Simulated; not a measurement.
# TiK2F6, r2SCAN50: a self-consistent calculation at fixed positions

Program: an electronic-structure code (development build), plane waves with its own PAW datasets. The cell is a known structure type with other elements put in, at an estimated volume. It was generated, and needn't be a real material.

## Input

Lengths are in Å, energies in eV and positions fractional. Keys for the starting density, mixing and convergence are left out.

```yaml
crystal:
  lattice:
    - [6.028188, 0.0, 0.0]
    - [-3.014094, 5.220568, 0.0]
    - [0.0, 0.0, 4.855151]
  atoms:
    - { symbol: Ti, position: [0.0, 0.0, 0.0] }
    - { symbol: K, position: [0.6667, 0.3333, 0.3072] }
    - { symbol: K, position: [0.3333, 0.6667, 0.6928] }
    - { symbol: F, position: [0.144, 0.856, 0.2083] }
    - { symbol: F, position: [0.144, 0.288, 0.2083] }
    - { symbol: F, position: [0.712, 0.856, 0.2083] }
    - { symbol: F, position: [0.856, 0.144, 0.7917] }
    - { symbol: F, position: [0.288, 0.144, 0.7917] }
    - { symbol: F, position: [0.856, 0.712, 0.7917] }
kpoints:
  mp_grid: { grid: [2, 2, 2], shift: [0, 0, 0] }
magnetization:
  spin_polarized: false
scf:
  occupations: { method: fermi_dirac }
hamiltonian:
  pseudopotentials: { kind: paw }
  xc: r2scan50
basis:
  ecutwfc: 500
```

## Result

The hybrid ran on the mesh above. Its free energy and density were then corrected to a 4×4×4 mesh, by adding the change that an r2SCAN run showed between the two meshes.

- Free energy: -10454.0777 eV per cell, -1161.5642 eV per atom (its zero depends on the PAW datasets)
- Valence electrons: 72
- k-points at the start of the run: 6
- Spin: not polarised

Electrons near each atom are the smooth valence density's integral over a sphere (radii in Å: Ti 1.40, K 1.40, F 0.96). The spheres may overlap, only waves up to 11 Å⁻¹ are summed, and the values aren't ionic charges.

| Atom | Electrons |
|---|---|
| Ti 1 | 13.14 |
| K 2 | 7.77 |
| K 3 | 7.77 |
| F 4 | 6.83 |
| F 5 | 6.83 |
| F 6 | 6.83 |
| F 7 | 6.83 |
| F 8 | 6.83 |
| F 9 | 6.83 |

Long-wave Fourier components of the smooth valence density, as its integral over the cell times exp(-iG·r), in electrons:

| h k l | d, Å | Re | Im |
|---|---|---|---|
| 0 1 0 | 5.221 | 15.6 | 0.00 |
| 1 0 0 | 5.221 | 15.6 | 0.00 |
| 1 -1 0 | 5.221 | 15.6 | 0.00 |
| 0 0 1 | 4.855 | 14.5 | 0.00 |
| 0 1 1 | 3.555 | 10.5 | 0.00 |
| 0 1 -1 | 3.555 | 15.2 | 0.00 |
| 1 0 1 | 3.555 | 15.2 | 0.00 |
| 1 0 -1 | 3.555 | 10.5 | 0.00 |
| 1 -1 1 | 3.555 | 10.5 | 0.00 |
| 1 -1 -1 | 3.555 | 15.2 | 0.00 |
| 1 1 0 | 3.014 | 7.93 | 0.00 |
| 1 -2 0 | 3.014 | 7.93 | 0.00 |
| 2 -1 0 | 3.014 | 7.93 | 0.00 |
| 0 2 0 | 2.610 | -12.2 | 0.00 |

This state isn't known to be the ground state.
